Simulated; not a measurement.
# Br4Hg3S2, a composed functional: a self-consistent calculation at fixed positions

Program: an electronic-structure code (development build), plane waves with its own PAW datasets. The system is an isolated atom, molecule or cluster in a periodic box.

## Input

Lengths are in Å, energies in eV and positions fractional. Keys for the starting density, mixing and convergence are left out.

```yaml
crystal:
  lattice:
    - [14.653528, 0.0, 0.0]
    - [0.0, 14.653528, 0.0]
    - [0.0, 0.0, 14.653528]
  atoms:
    - { symbol: Br, position: [0.5, 0.346663477, 0.359327433] }
    - { symbol: Br, position: [0.5, 0.346663477, 0.640672567] }
    - { symbol: Hg, position: [0.5, 0.5, 0.5] }
    - { symbol: Hg, position: [0.670128786, 0.672668277, 0.5] }
    - { symbol: Hg, position: [0.329871214, 0.672668277, 0.5] }
    - { symbol: S, position: [0.660057162, 0.512069858, 0.5] }
    - { symbol: S, position: [0.339942838, 0.512069858, 0.5] }
    - { symbol: Br, position: [0.5, 0.695833912, 0.359327433] }
    - { symbol: Br, position: [0.5, 0.695833912, 0.640672567] }
kpoints:
  mp_grid: { grid: [1, 1, 1], shift: [0.0, 0.0, 0.0] }
magnetization:
  spin_polarized: false
scf:
  occupations: { method: fermi_dirac }
  lower_state_search: "off"
hamiltonian:
  pseudopotentials: { kind: paw }
  xc: { exchange: r2scan, correlation: pbesol }
basis:
  ecutwfc: 500
```

## Result

- Free energy: -54535.1602 eV per cell, -6059.4622 eV per atom (its zero depends on the PAW datasets)
- Energy extrapolated to zero smearing: -54534.9058 eV per cell
- Valence electrons: 100
- k-points at the start of the run: 1
- Spin: not polarised

Electrons near each atom are the smooth valence density's integral over a sphere (radii in Å: Br 1.40, Hg 1.40, S 1.32). The spheres may overlap, only waves up to 11 Å⁻¹ are summed, and the values aren't ionic charges.

| Atom | Electrons |
|---|---|
| Br 1 | 5.87 |
| Br 2 | 5.87 |
| Hg 3 | 18.58 |
| Hg 4 | 18.41 |
| Hg 5 | 18.41 |
| S 6 | 5.24 |
| S 7 | 5.24 |
| Br 8 | 5.95 |
| Br 9 | 5.95 |

Long-wave Fourier components of the smooth valence density, as its integral over the cell times exp(-iG·r), in electrons:

| h k l | d, Å | Re | Im |
|---|---|---|---|
| 0 0 1 | 14.653 | -87.0 | 0.00 |
| 0 1 0 | 14.653 | -61.6 | 36.6 |
| 1 0 0 | 14.653 | -71.9 | 0.00 |
| 0 1 1 | 10.362 | 55.5 | -35.1 |
| 0 1 -1 | 10.362 | 55.5 | -35.1 |
| 1 0 1 | 10.362 | 60.0 | 0.00 |
| 1 0 -1 | 10.362 | 60.0 | 0.00 |
| 1 1 0 | 10.362 | 45.5 | -18.3 |
| 1 -1 0 | 10.362 | 45.5 | 18.3 |
| 1 1 1 | 8.460 | -39.9 | 17.3 |
| 1 1 -1 | 8.460 | -39.9 | 17.3 |
| 1 -1 1 | 8.460 | -39.9 | -17.3 |
| 1 -1 -1 | 8.460 | -39.9 | -17.3 |
| 0 0 2 | 7.327 | 59.7 | 0.00 |

This state isn't known to be the ground state.
